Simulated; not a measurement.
# YCuNi, r2SCANh: a self-consistent calculation at fixed positions

Program: an electronic-structure code (development build), plane waves with its own PAW datasets. The cell is a known structure type with other elements put in, then strained and with its atoms displaced. It was generated, and needn't be a real material.

## Input

Lengths are in Å, energies in eV and positions fractional. Keys for the starting density, mixing and convergence are left out.

```yaml
crystal:
  lattice:
    - [0.062107, 2.818775, 2.802182]
    - [2.868359, 0.048081, 2.816208]
    - [2.923839, 2.888281, -0.007399]
  atoms:
    - { symbol: "Y", position: [0.48019, 0.471437, 0.521585] }
    - { symbol: Cu, position: [0.940315, 0.043161, 0.996994] }
    - { symbol: Ni, position: [0.251247, 0.268035, 0.242047] }
kpoints:
  mp_grid: { grid: [4, 4, 3], shift: [0, 0, 0] }
magnetization:
  spin_polarized: false
scf:
  occupations: { method: fermi_dirac }
hamiltonian:
  pseudopotentials: { kind: paw }
  xc: r2scanh
basis:
  ecutwfc: 500
```

## Result

The hybrid ran on the mesh above. Its free energy and density were then corrected to a 6×6×5 mesh, by adding the change that an r2SCAN run showed between the two meshes.

- Free energy: -16333.0021 eV per cell, -5444.3340 eV per atom (its zero depends on the PAW datasets)
- Valence electrons: 48
- k-points at the start of the run: 26
- Spin: not polarised

Electrons near each atom are the smooth valence density's integral over a sphere (radii in Å: Y 1.40, Cu 1.40, Ni 1.38). The spheres may overlap, only waves up to 11 Å⁻¹ are summed, and the values aren't ionic charges.

| Atom | Electrons |
|---|---|
| Y 1 | 9.30 |
| Cu 2 | 18.92 |
| Ni 3 | 18.28 |

Long-wave Fourier components of the smooth valence density, as its integral over the cell times exp(-iG·r), in electrons:

| h k l | d, Å | Re | Im |
|---|---|---|---|
| 0 0 1 | 3.324 | 10.1 | -13.3 |
| 1 1 1 | 3.312 | 10.4 | 15.2 |
| 0 1 0 | 3.240 | 7.31 | -19.2 |
| 1 0 0 | 3.218 | 8.23 | -9.35 |
| 0 1 1 | 2.863 | 5.44 | -2.52 |
| 1 0 1 | 2.828 | 4.72 | 4.86 |
| 1 1 0 | 2.813 | 5.58 | 4.50 |
| 1 1 2 | 2.055 | 25.2 | 1.51 |
| 1 2 1 | 2.009 | 24.4 | -2.63 |
| 1 0 -1 | 2.004 | 23.9 | 4.11 |
| 0 1 -1 | 2.002 | 24.0 | -4.07 |
| 2 1 1 | 1.987 | 23.0 | 5.40 |
| 1 -1 0 | 1.972 | 22.1 | 7.71 |
| 0 1 2 | 1.742 | 7.89 | 7.10 |

This state isn't known to be the ground state.
